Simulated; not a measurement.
# V3La, PBE0: a self-consistent calculation at fixed positions

Program: an electronic-structure code (development build), plane waves with its own PAW datasets. The cell is a known structure type with other elements put in, at an estimated volume. It was generated, and needn't be a real material.

## Input

Lengths are in Å, energies in eV and positions fractional. Keys for the starting density, mixing and convergence are left out.

```yaml
crystal:
  lattice:
    - [4.302108, 0.0, 0.0]
    - [0.0, 4.302108, 0.0]
    - [0.0, 0.0, 4.302108]
  atoms:
    - { symbol: V, position: [0.0, 0.5, 0.5] }
    - { symbol: V, position: [0.5, 0.0, 0.5] }
    - { symbol: V, position: [0.5, 0.5, 0.0] }
    - { symbol: La, position: [0.0, 0.0, 0.0] }
kpoints:
  mp_grid: { grid: [3, 3, 3], shift: [0, 0, 0] }
magnetization:
  spin_polarized: false
scf:
  occupations: { method: fermi_dirac }
hamiltonian:
  pseudopotentials: { kind: paw }
  xc: pbe0
basis:
  ecutwfc: 420
```

## Result

The hybrid ran on the mesh above. Its free energy and density were then corrected to a 4×4×4 mesh, by adding the change that a PBE run showed between the two meshes.

- Free energy: -14981.8369 eV per cell, -3745.4592 eV per atom (its zero depends on the PAW datasets)
- Valence electrons: 50
- k-points at the start of the run: 4
- Spin: not polarised

Electrons near each atom are the smooth valence density's integral over a sphere (radii in Å: V 1.40, La 1.40). The spheres may overlap, only waves up to 11 Å⁻¹ are summed, and the values aren't ionic charges.

| Atom | Electrons |
|---|---|
| V 1 | 11.88 |
| V 2 | 11.88 |
| V 3 | 11.88 |
| La 4 | 8.45 |

Long-wave Fourier components of the smooth valence density, as its integral over the cell times exp(-iG·r), in electrons:

| h k l | d, Å | Re | Im |
|---|---|---|---|
| 0 0 1 | 4.302 | -3.77 | 0.00 |
| 0 1 0 | 4.302 | -3.77 | 0.00 |
| 1 0 0 | 4.302 | -3.77 | 0.00 |
| 0 1 1 | 3.042 | -4.23 | 0.00 |
| 0 1 -1 | 3.042 | -4.23 | 0.00 |
| 1 0 1 | 3.042 | -4.23 | 0.00 |
| 1 0 -1 | 3.042 | -4.23 | 0.00 |
| 1 1 0 | 3.042 | -4.23 | 0.00 |
| 1 -1 0 | 3.042 | -4.23 | 0.00 |
| 1 1 1 | 2.484 | 23.7 | 0.00 |
| 1 1 -1 | 2.484 | 23.7 | 0.00 |
| 1 -1 1 | 2.484 | 23.7 | 0.00 |
| 1 -1 -1 | 2.484 | 23.7 | 0.00 |
| 0 0 2 | 2.151 | 20.0 | 0.00 |

This state isn't known to be the ground state.
